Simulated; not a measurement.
# Nd2O2Cl2Co4Ir4Sb4, PBE: a self-consistent calculation at fixed positions

Program: an electronic-structure code (development build), plane waves with its own PAW datasets. The cell is a stack of two films. It was generated, and needn't be a real material.

## Input

Lengths are in Å, energies in eV and positions fractional. Keys for the starting density, mixing and convergence are left out.

```yaml
crystal:
  lattice:
    - [4.097169, 0.018061, 0.017001]
    - [-0.029517, -6.748694, 0.133997]
    - [0.050902, -0.245471, 12.218943]
  atoms:
    - { symbol: Nd, position: [0.510546, 0.896243, 0.266392] }
    - { symbol: Nd, position: [0.971168, 0.555618, 0.08653] }
    - { symbol: O, position: [0.501491, 0.710173, 0.093953] }
    - { symbol: O, position: [0.026898, 0.716438, 0.262209] }
    - { symbol: Cl, position: [0.498007, 0.335189, 0.265253] }
    - { symbol: Cl, position: [0.018151, 0.081705, 0.105411] }
    - { symbol: Co, position: [0.976745, 0.817133, 0.420609] }
    - { symbol: Co, position: [0.476434, 0.62211, 0.692072] }
    - { symbol: Co, position: [0.981535, 0.3176, 0.645079] }
    - { symbol: Co, position: [0.438929, 0.125924, 0.929677] }
    - { symbol: Ir, position: [0.953957, 0.931018, 0.753095] }
    - { symbol: Ir, position: [0.490572, 0.450088, 0.46021] }
    - { symbol: Ir, position: [0.981942, 0.415406, 0.847129] }
    - { symbol: Ir, position: [0.444949, 0.984899, 0.569164] }
    - { symbol: Sb, position: [0.012199, 0.209872, 0.442973] }
    - { symbol: Sb, position: [0.426222, 0.202543, 0.717834] }
    - { symbol: Sb, position: [0.983304, 0.693055, 0.585144] }
    - { symbol: Sb, position: [0.488279, 0.719774, 0.884857] }
kpoints:
  mp_grid: { grid: [5, 3, 2], shift: [0.0, 0.5, 0.0] }
magnetization:
  spin_polarized: false
scf:
  occupations: { method: fermi_dirac }
  lower_state_search: "off"
hamiltonian:
  pseudopotentials: { kind: paw }
  xc: pbe
basis:
  ecutwfc: 420
```

## Result

- Free energy: -112137.1771 eV per cell, -6229.8432 eV per atom (its zero depends on the PAW datasets)
- Energy extrapolated to zero smearing: -112136.3497 eV per cell
- Valence electrons: 250
- k-points at the start of the run: 16
- Spin: not polarised

Electrons near each atom are the smooth valence density's integral over a sphere (radii in Å: Nd 1.40, O 0.95, Cl 1.28, Co 1.39, Ir 1.40, Sb 1.40). The spheres may overlap, only waves up to 11 Å⁻¹ are summed, and the values aren't ionic charges.

| Atom | Electrons |
|---|---|
| Nd 1 | 11.51 |
| Nd 2 | 11.52 |
| O 3 | 5.62 |
| O 4 | 5.60 |
| Cl 5 | 6.23 |
| Cl 6 | 6.18 |
| Co 7 | 16.94 |
| Co 8 | 16.75 |
| Co 9 | 17.09 |
| Co 10 | 16.08 |
| Ir 11 | 15.83 |
| Ir 12 | 15.82 |
| Ir 13 | 15.72 |
| Ir 14 | 15.98 |
| Sb 15 | 13.24 |
| Sb 16 | 13.68 |
| Sb 17 | 13.61 |
| Sb 18 | 13.08 |

Long-wave Fourier components of the smooth valence density, as its integral over the cell times exp(-iG·r), in electrons:

| h k l | d, Å | Re | Im |
|---|---|---|---|
| 0 0 1 | 12.211 | -35.7 | 46.6 |
| 0 1 0 | 6.744 | -0.98 | 9.11 |
| 0 0 2 | 6.106 | -2.45 | -1.75 |
| 0 1 1 | 6.006 | 11.8 | -5.03 |
| 0 1 -1 | 5.806 | -17.2 | 3.54 |
| 0 1 2 | 4.619 | 3.01 | 2.07 |
| 0 1 -2 | 4.439 | -6.65 | -12.2 |
| 1 0 0 | 4.097 | 2.14 | -8.38 |
| 0 0 3 | 4.070 | -0.33 | -5.90 |
| 1 0 1 | 3.894 | -10.3 | -5.58 |
| 1 0 -1 | 3.874 | -20.9 | 4.92 |
| 0 1 3 | 3.548 | 3.43 | 6.27 |
| 1 -1 0 | 3.516 | 0.77 | -4.88 |
| 1 1 0 | 3.488 | -16.6 | -7.46 |

This state isn't known to be the ground state.
